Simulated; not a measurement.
# I6Ti2, PBE +U: a self-consistent calculation at fixed positions

Program: an electronic-structure code (development build), plane waves with its own PAW datasets. The cell matches entry 1528315 of the Crystallography Open Database, at 0.995 times its volume per atom.

## Input

Lengths are in Å, energies in eV and positions fractional. Keys for the starting density, mixing and convergence are left out.

```yaml
crystal:
  lattice:
    - [7.12895155, 0.0, 0.0]
    - [-3.56447578, 6.17385612, 0.0]
    - [0.0, 0.0, 6.49866982]
  atoms:
    - { symbol: I, position: [0.31705, 0.0, 0.25] }
    - { symbol: I, position: [0.31705, 0.31705, 0.75] }
    - { symbol: I, position: [0.0, 0.31705, 0.25] }
    - { symbol: I, position: [0.68295, 0.0, 0.75] }
    - { symbol: I, position: [0.68295, 0.68295, 0.25] }
    - { symbol: I, position: [0.0, 0.68295, 0.75] }
    - { symbol: Ti, position: [0.0, 0.0, 0.0] }
    - { symbol: Ti, position: [0.0, 0.0, 0.5] }
  symmetry: { detect: false, time_reversal: true }
kpoints:
  mp_grid: { grid: [3, 3, 3], shift: [0.0, 0.0, 0.5] }
magnetization:
  spin_polarized: true
scf:
  occupations: { method: fermi_dirac }
  lower_state_search: "off"
hamiltonian:
  pseudopotentials: { kind: paw }
  xc: pbe
  hubbard:
    projectors: all-electron-ortho-atomic
    sites: [{ species: Ti, l: d, u_eff: 3.73 }]
basis:
  ecutwfc: 420
```

## Result

- Free energy: -50077.8515 eV per cell, -6259.7314 eV per atom (its zero depends on the PAW datasets)
- Energy extrapolated to zero smearing: -50077.8514 eV per cell
- Valence electrons: 126
- k-points at the start of the run: 14
- Spin: collinear
- Total spin moment of the cell: about 0.0 μB

Electrons near each atom are the smooth valence density's integral over a sphere (radii in Å: I 1.40, Ti 1.40). The spheres may overlap, only waves up to 11 Å⁻¹ are summed, and the values aren't ionic charges. The spin moments are the program's own, from other spheres that don't overlap.

| Atom | Electrons | Spin moment, μB |
|---|---|---|
| I 1 | 15.16 | 0.00 |
| I 2 | 15.16 | 0.00 |
| I 3 | 15.16 | 0.00 |
| I 4 | 15.16 | 0.00 |
| I 5 | 15.16 | 0.00 |
| I 6 | 15.16 | 0.00 |
| Ti 7 | 10.70 | -0.91 |
| Ti 8 | 10.70 | 0.91 |

Long-wave Fourier components of the smooth valence density, as its integral over the cell times exp(-iG·r), in electrons:

| h k l | d, Å | Re | Im |
|---|---|---|---|
| 0 1 0 | 6.174 | 25.9 | 0.00 |
| 1 -1 0 | 6.174 | 25.9 | 0.00 |
| 1 0 0 | 6.174 | 25.9 | 0.00 |
| 1 -2 0 | 3.564 | -17.9 | 0.00 |
| 1 1 0 | 3.564 | -17.9 | 0.00 |
| 2 -1 0 | 3.564 | -17.9 | 0.00 |
| 0 0 2 | 3.249 | -49.9 | 0.00 |
| 1 -2 1 | 3.125 | -53.8 | 0.00 |
| 1 -2 -1 | 3.125 | 53.8 | 0.00 |
| 1 1 1 | 3.125 | -53.8 | 0.00 |
| 1 1 -1 | 3.125 | 53.8 | 0.00 |
| 2 -1 1 | 3.125 | 53.8 | 0.00 |
| 2 -1 -1 | 3.125 | -53.8 | 0.00 |
| 0 2 0 | 3.087 | 7.60 | 0.00 |

This state isn't known to be the ground state.
